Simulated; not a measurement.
# Li4Pb2Zn2, a composed functional: a self-consistent calculation at fixed positions

Program: an electronic-structure code (development build), plane waves with its own PAW datasets. The cell is disordered. It was generated, and needn't be a real material.

## Input

Lengths are in Å, energies in eV and positions fractional. Keys for the starting density, mixing and convergence are left out.

```yaml
crystal:
  lattice:
    - [5.814383, 0.074589, 0.684112]
    - [0.569038, 5.979941, -0.45415]
    - [-0.304372, -0.102941, 4.850044]
  atoms:
    - { symbol: Li, position: [0.479587, 0.781676, 0.359808] }
    - { symbol: Li, position: [0.368068, 0.523848, 0.84927] }
    - { symbol: Li, position: [0.400262, 0.989587, 0.890257] }
    - { symbol: Li, position: [0.92967, 0.618699, 0.198855] }
    - { symbol: Pb, position: [0.947992, 0.361446, 0.665762] }
    - { symbol: Pb, position: [0.545417, 0.300497, 0.317474] }
    - { symbol: Zn, position: [0.840829, 0.911551, 0.666004] }
    - { symbol: Zn, position: [0.983054, 0.059485, 0.173597] }
kpoints:
  mp_grid: { grid: [3, 3, 4], shift: [0.0, 0.0, 0.0] }
magnetization:
  spin_polarized: false
scf:
  occupations: { method: fermi_dirac }
  lower_state_search: "off"
hamiltonian:
  pseudopotentials: { kind: paw }
  xc:
    exchange: { pbe: { weight: 1.0, kappa: 0.753, mu: 0.266 } }
    correlation: { pbe: { weight: 1.0, beta: 0.0653 } }
basis:
  ecutwfc: 420
```

## Result

- Free energy: -31462.3425 eV per cell, -3932.7928 eV per atom (its zero depends on the PAW datasets)
- Energy extrapolated to zero smearing: -31462.2782 eV per cell
- Valence electrons: 64
- k-points at the start of the run: 19
- Spin: not polarised

Electrons near each atom are the smooth valence density's integral over a sphere (radii in Å: Li 1.40, Pb 1.40, Zn 1.40). The spheres may overlap, only waves up to 11 Å⁻¹ are summed, and the values aren't ionic charges.

| Atom | Electrons |
|---|---|
| Li 1 | 2.56 |
| Li 2 | 2.58 |
| Li 3 | 2.60 |
| Li 4 | 2.62 |
| Pb 5 | 12.07 |
| Pb 6 | 12.09 |
| Zn 7 | 11.10 |
| Zn 8 | 11.15 |

Long-wave Fourier components of the smooth valence density, as its integral over the cell times exp(-iG·r), in electrons:

| h k l | d, Å | Re | Im |
|---|---|---|---|
| 0 1 0 | 5.960 | 6.74 | -13.5 |
| 1 0 0 | 5.815 | 12.4 | 14.6 |
| 0 0 1 | 4.825 | -7.79 | -1.43 |
| 1 1 0 | 4.397 | 9.55 | 4.74 |
| 0 1 -1 | 3.966 | 10.9 | 5.33 |
| 1 -1 0 | 3.962 | 7.35 | 4.59 |
| 1 0 1 | 3.837 | -2.76 | 1.88 |
| 1 0 -1 | 3.600 | 4.32 | -16.1 |
| 0 1 1 | 3.566 | -2.78 | -0.25 |
| 1 1 -1 | 3.301 | 0.86 | 8.91 |
| 1 -1 1 | 3.252 | -9.16 | -5.72 |
| 1 1 1 | 3.201 | 4.46 | -15.3 |
| 0 2 0 | 2.980 | 4.73 | 12.1 |
| 2 0 0 | 2.907 | 19.8 | 14.9 |

This state isn't known to be the ground state.
